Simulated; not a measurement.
# Pb2Co4Gd4, r2SCAN: a self-consistent calculation at fixed positions

Program: an electronic-structure code (development build), plane waves with its own PAW datasets. The cell is a known structure type with other elements put in, at an estimated volume. It was generated, and needn't be a real material.

## Input

Lengths are in Å, energies in eV and positions fractional. Keys for the starting density, mixing and convergence are left out.

```yaml
crystal:
  lattice:
    - [7.56901115, 0.0, 0.0]
    - [0.0, 7.56901115, 0.0]
    - [0.0, 0.0, 3.61844745]
  atoms:
    - { symbol: Pb, position: [0.0, 0.0, 0.0] }
    - { symbol: Pb, position: [0.5, 0.5, 0.0] }
    - { symbol: Co, position: [0.3762, 0.8762, 0.0], spin: 3.0 }
    - { symbol: Co, position: [0.1238, 0.3762, 0.0], spin: 3.0 }
    - { symbol: Co, position: [0.6238, 0.1238, 0.0], spin: 3.0 }
    - { symbol: Co, position: [0.8762, 0.6238, 0.0], spin: 3.0 }
    - { symbol: Gd, position: [0.1746, 0.6746, 0.5], spin: 7.0 }
    - { symbol: Gd, position: [0.3254, 0.1746, 0.5], spin: 7.0 }
    - { symbol: Gd, position: [0.8254, 0.3254, 0.5], spin: 7.0 }
    - { symbol: Gd, position: [0.6746, 0.8254, 0.5], spin: 7.0 }
kpoints:
  mp_grid: { grid: [3, 3, 5], shift: [0.5, 0.5, 0.5] }
magnetization:
  spin_polarized: true
scf:
  occupations: { method: fermi_dirac }
hamiltonian:
  pseudopotentials: { kind: paw }
  xc: r2scan
basis:
  ecutwfc: 500
```

## Result

- Free energy: -81754.9335 eV per cell, -8175.4934 eV per atom (its zero depends on the PAW datasets)
- Energy extrapolated to zero smearing: -81754.8341 eV per cell
- Valence electrons: 168
- k-points at the start of the run: 23 (the crystal's symmetry wasn't imposed)
- Spin: collinear
- Total spin moment of the cell: about 24.9 μB

Electrons near each atom are the smooth valence density's integral over a sphere (radii in Å: Pb 1.40, Co 1.39, Gd 1.40). The spheres may overlap, only waves up to 11 Å⁻¹ are summed, and the values aren't ionic charges. The spin moments are the program's own, from other spheres that don't overlap.

| Atom | Electrons | Spin moment, μB |
|---|---|---|
| Pb 1 | 12.19 | -0.02 |
| Pb 2 | 12.19 | -0.02 |
| Co 3 | 16.54 | -1.54 |
| Co 4 | 16.54 | -1.54 |
| Co 5 | 16.54 | -1.54 |
| Co 6 | 16.54 | -1.54 |
| Gd 7 | 15.79 | 7.22 |
| Gd 8 | 15.79 | 7.22 |
| Gd 9 | 15.79 | 7.22 |
| Gd 10 | 15.79 | 7.22 |

Long-wave Fourier components of the smooth valence density, as its integral over the cell times exp(-iG·r), in electrons:

| h k l | d, Å | Re | Im |
|---|---|---|---|
| 1 1 0 | 5.352 | -21.0 | 0.00 |
| 1 -1 0 | 5.352 | -21.0 | 0.00 |
| 0 2 0 | 3.784 | -9.47 | 0.00 |
| 2 0 0 | 3.784 | -9.47 | 0.00 |
| 0 0 1 | 3.618 | 24.8 | 0.00 |
| 1 2 0 | 3.385 | 4.40 | 0.00 |
| 1 -2 0 | 3.385 | -4.40 | 0.00 |
| 2 1 0 | 3.385 | -4.40 | 0.00 |
| 2 -1 0 | 3.385 | 4.40 | 0.00 |
| 1 1 1 | 2.998 | -1.92 | 0.00 |
| 1 1 -1 | 2.998 | -1.92 | 0.00 |
| 1 -1 1 | 2.998 | -1.92 | 0.00 |
| 1 -1 -1 | 2.998 | -1.92 | 0.00 |
| 2 2 0 | 2.676 | 26.1 | 0.00 |

This state isn't known to be the ground state.
